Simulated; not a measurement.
# Ba2LaHfO6, PBE: a self-consistent calculation at fixed positions

Program: an electronic-structure code (development build), plane waves with its own PAW datasets. The cell is a known structure type with other elements put in, at an estimated volume. It was generated, and needn't be a real material.

## Input

Lengths are in Å, energies in eV and positions fractional. Keys for the starting density, mixing and convergence are left out.

```yaml
crystal:
  lattice:
    - [0.0, 4.332969, 4.332969]
    - [4.332969, 0.0, 4.332969]
    - [4.332969, 4.332969, 0.0]
  atoms:
    - { symbol: Ba, position: [0.25, 0.25, 0.25] }
    - { symbol: Ba, position: [0.75, 0.75, 0.75] }
    - { symbol: La, position: [0.0, 0.0, 0.0] }
    - { symbol: Hf, position: [0.5, 0.5, 0.5] }
    - { symbol: O, position: [0.72814, 0.27186, 0.27186] }
    - { symbol: O, position: [0.27186, 0.72814, 0.27186] }
    - { symbol: O, position: [0.27186, 0.72814, 0.72814] }
    - { symbol: O, position: [0.72814, 0.27186, 0.72814] }
    - { symbol: O, position: [0.27186, 0.27186, 0.72814] }
    - { symbol: O, position: [0.72814, 0.72814, 0.27186] }
kpoints:
  mp_grid: { grid: [4, 4, 4], shift: [0.0, 0.0, 0.0] }
magnetization:
  spin_polarized: false
scf:
  occupations: { method: fermi_dirac, width: 0.0189 }
  lower_state_search: "off"
hamiltonian:
  pseudopotentials: { kind: paw }
  xc: pbe
basis:
  ecutwfc: 420
```

## Result

- Free energy: -37288.8040 eV per cell, -3728.8804 eV per atom (its zero depends on the PAW datasets)
- Energy extrapolated to zero smearing: -37288.7971 eV per cell
- Valence electrons: 93
- k-points at the start of the run: 8
- Spin: not polarised

Electrons near each atom are the smooth valence density's integral over a sphere (radii in Å: Ba 1.40, La 1.40, Hf 1.40, O 0.95). The spheres may overlap, only waves up to 11 Å⁻¹ are summed, and the values aren't ionic charges.

| Atom | Electrons |
|---|---|
| Ba 1 | 7.32 |
| Ba 2 | 7.32 |
| La 3 | 8.44 |
| Hf 4 | 25.16 |
| O 5 | 5.70 |
| O 6 | 5.70 |
| O 7 | 5.70 |
| O 8 | 5.70 |
| O 9 | 5.70 |
| O 10 | 5.70 |

Long-wave Fourier components of the smooth valence density, as its integral over the cell times exp(-iG·r), in electrons:

| h k l | d, Å | Re | Im |
|---|---|---|---|
| 0 0 1 | 5.003 | -19.1 | 0.00 |
| 0 1 0 | 5.003 | -19.1 | 0.00 |
| 1 0 0 | 5.003 | -19.1 | 0.00 |
| 1 1 1 | 5.003 | -19.1 | 0.00 |
| 0 1 1 | 4.333 | 27.2 | 0.00 |
| 1 0 1 | 4.333 | 27.2 | 0.00 |
| 1 1 0 | 4.333 | 27.2 | 0.00 |
| 0 1 -1 | 3.064 | 20.4 | 0.00 |
| 1 0 -1 | 3.064 | 20.4 | 0.00 |
| 1 1 2 | 3.064 | 20.4 | 0.00 |
| 1 2 1 | 3.064 | 20.4 | 0.00 |
| 1 -1 0 | 3.064 | 20.4 | 0.00 |
| 2 1 1 | 3.064 | 20.4 | 0.00 |
| 0 1 2 | 2.613 | -11.6 | 0.00 |

This state isn't known to be the ground state.
